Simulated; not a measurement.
# Sn6Y10, PBE: a self-consistent calculation at fixed positions

Program: an electronic-structure code (development build), plane waves with its own PAW datasets. The cell is a slab in vacuum. It was generated, and needn't be a real material.

## Input

Lengths are in Å, energies in eV and positions fractional. Keys for the starting density, mixing and convergence are left out.

```yaml
crystal:
  lattice:
    - [8.798778, 0.0, 0.0]
    - [-4.197044, -7.69815, 0.0]
    - [0.0, 0.0, 18.382222]
  atoms:
    - { symbol: Sn, position: [0.985942, 0.599335, 0.291709] }
    - { symbol: Sn, position: [0.601882, 0.614913, 0.134177] }
    - { symbol: Sn, position: [0.626975, 0.003948, 0.299857] }
    - { symbol: Sn, position: [0.022342, 0.389374, 0.132191] }
    - { symbol: Sn, position: [0.342241, 0.37934, 0.313002] }
    - { symbol: Sn, position: [0.411095, 0.021653, 0.124163] }
    - { symbol: "Y", position: [0.02688, 0.289738, 0.299751] }
    - { symbol: "Y", position: [0.188125, 0.193208, 0.129231] }
    - { symbol: "Y", position: [0.219638, 0.967151, 0.323907] }
    - { symbol: "Y", position: [0.993819, 0.745325, 0.118702] }
    - { symbol: "Y", position: [0.778218, 0.7551, 0.318488] }
    - { symbol: "Y", position: [0.747096, 0.006344, 0.151532] }
    - { symbol: "Y", position: [0.677258, 0.341868, 0.219989] }
    - { symbol: "Y", position: [0.300224, 0.650993, 0.036657] }
    - { symbol: "Y", position: [0.365219, 0.666778, 0.245456] }
    - { symbol: "Y", position: [0.689952, 0.342176, 0.023709] }
kpoints:
  mp_grid: { grid: [3, 3, 1], shift: [0.5, 0.0, 0.0] }
magnetization:
  spin_polarized: false
scf:
  occupations: { method: fermi_dirac }
  lower_state_search: "off"
hamiltonian:
  pseudopotentials: { kind: paw }
  xc: pbe
basis:
  ecutwfc: 420
```

## Result

- Free energy: -74631.0177 eV per cell, -4664.4386 eV per atom (its zero depends on the PAW datasets)
- Energy extrapolated to zero smearing: -74630.7252 eV per cell
- Valence electrons: 194
- k-points at the start of the run: 5
- Spin: not polarised

Electrons near each atom are the smooth valence density's integral over a sphere (radii in Å: Sn 1.40, Y 1.40). The spheres may overlap, only waves up to 11 Å⁻¹ are summed, and the values aren't ionic charges.

| Atom | Electrons |
|---|---|
| Sn 1 | 12.57 |
| Sn 2 | 12.33 |
| Sn 3 | 12.43 |
| Sn 4 | 12.47 |
| Sn 5 | 12.53 |
| Sn 6 | 12.34 |
| Y 7 | 9.04 |
| Y 8 | 8.87 |
| Y 9 | 8.75 |
| Y 10 | 8.79 |
| Y 11 | 8.82 |
| Y 12 | 8.90 |
| Y 13 | 8.86 |
| Y 14 | 8.76 |
| Y 15 | 8.95 |
| Y 16 | 8.71 |

Long-wave Fourier components of the smooth valence density, as its integral over the cell times exp(-iG·r), in electrons:

| h k l | d, Å | Re | Im |
|---|---|---|---|
| 0 0 1 | 18.382 | 47.3 | -148 |
| 0 0 2 | 9.191 | -58.3 | -35.4 |
| 1 0 0 | 7.725 | -2.55 | -0.60 |
| 0 1 0 | 7.698 | -14.5 | -0.63 |
| 1 -1 0 | 7.552 | -13.3 | 5.61 |
| 1 0 1 | 7.122 | -5.45 | 1.20 |
| 1 0 -1 | 7.122 | -6.13 | 2.54 |
| 0 1 1 | 7.101 | -8.83 | 5.20 |
| 0 1 -1 | 7.101 | -8.89 | -9.81 |
| 1 -1 1 | 6.986 | -4.95 | 4.58 |
| 1 -1 -1 | 6.986 | -19.9 | -7.40 |
| 0 0 3 | 6.127 | 14.3 | -1.84 |
| 1 0 2 | 5.914 | 0.13 | 0.33 |
| 1 0 -2 | 5.914 | -7.17 | -7.62 |

This state isn't known to be the ground state.
